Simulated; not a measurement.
# CoFe, PBE: a self-consistent calculation at fixed positions

Program: an electronic-structure code (development build), plane waves with its own PAW datasets. The cell is a known structure type with other elements put in, at an estimated volume, with no exact symmetry. It was generated, and needn't be a real material.

## Input

Lengths are in Å, energies in eV and positions fractional. Keys for the starting density, mixing and convergence are left out.

```yaml
crystal:
  lattice:
    - [2.82301376, 0.00933849, -0.00924211]
    - [0.0156203, 2.85757606, -0.02224584]
    - [-0.05236902, 0.00058933, 2.90897975]
  atoms:
    - { symbol: Co, position: [0.008297612, 0.996573471, 0.984771805], spin: 1.7, spin_axis: [0.08341, 0.98371, 0.15925] }
    - { symbol: Fe, position: [0.497364931, 0.507507232, 0.449241724], spin: 2.26, spin_axis: [0.73826, 0.51601, -0.43441] }
kpoints:
  mp_grid: { grid: [6, 6, 6], shift: [0.5, 0.0, 0.0] }
magnetization:
  noncollinear: true
  spin_orbit: false
scf:
  occupations: { method: fermi_dirac, width: 0.0375 }
hamiltonian:
  pseudopotentials: { kind: paw }
  xc: pbe
basis:
  ecutwfc: 420
```

## Result

The moments were held by a constraint that the input above leaves out: spin_locking {"lock_directions": true}.

- Free energy: -9606.3702 eV per cell, -4803.1851 eV per atom (its zero depends on the PAW datasets)
- Energy extrapolated to zero smearing: -9606.3659 eV per cell
- Valence electrons: 33
- k-points at the start of the run: 108
- Spin: spinor wavefunctions
- Total spin moment of the cell: about (2.2, 3.0, -0.9) μB

Electrons near each atom are the smooth valence density's integral over a sphere (radii in Å: Co 1.39, Fe 1.40). The spheres may overlap, only waves up to 11 Å⁻¹ are summed, and the values aren't ionic charges. The spin moments are the program's own, under a smooth weight round each atom that overlaps its neighbours', so an atom can show some of a neighbour's spin and they needn't add up to the total.

| Atom | Electrons | Spin moment (x, y, z), μB |
|---|---|---|
| Co 1 | 16.82 | 0.18, 1.62, 0.23 |
| Fe 2 | 15.81 | 1.98, 1.39, -1.16 |

Long-wave Fourier components of the smooth valence density, as its integral over the cell times exp(-iG·r), in electrons:

| h k l | d, Å | Re | Im |
|---|---|---|---|
| 0 0 1 | 2.909 | 1.69 | -2.35 |
| 0 1 0 | 2.857 | 1.19 | 0.79 |
| 1 0 0 | 2.822 | 1.17 | -0.82 |
| 1 0 -1 | 2.047 | 17.8 | -3.97 |
| 0 1 -1 | 2.046 | 17.6 | -3.77 |
| 0 1 1 | 2.031 | 17.7 | 3.40 |
| 1 1 0 | 2.017 | 18.0 | -0.55 |
| 1 0 1 | 2.004 | 17.4 | 3.17 |
| 1 -1 0 | 1.999 | 17.8 | -0.17 |
| 1 1 -1 | 1.673 | 1.50 | 1.34 |
| 1 -1 -1 | 1.655 | 1.25 | 0.37 |
| 1 1 1 | 1.642 | 1.41 | -1.40 |
| 1 -1 1 | 1.640 | 1.63 | -2.33 |
| 0 0 2 | 1.454 | 11.2 | 4.66 |
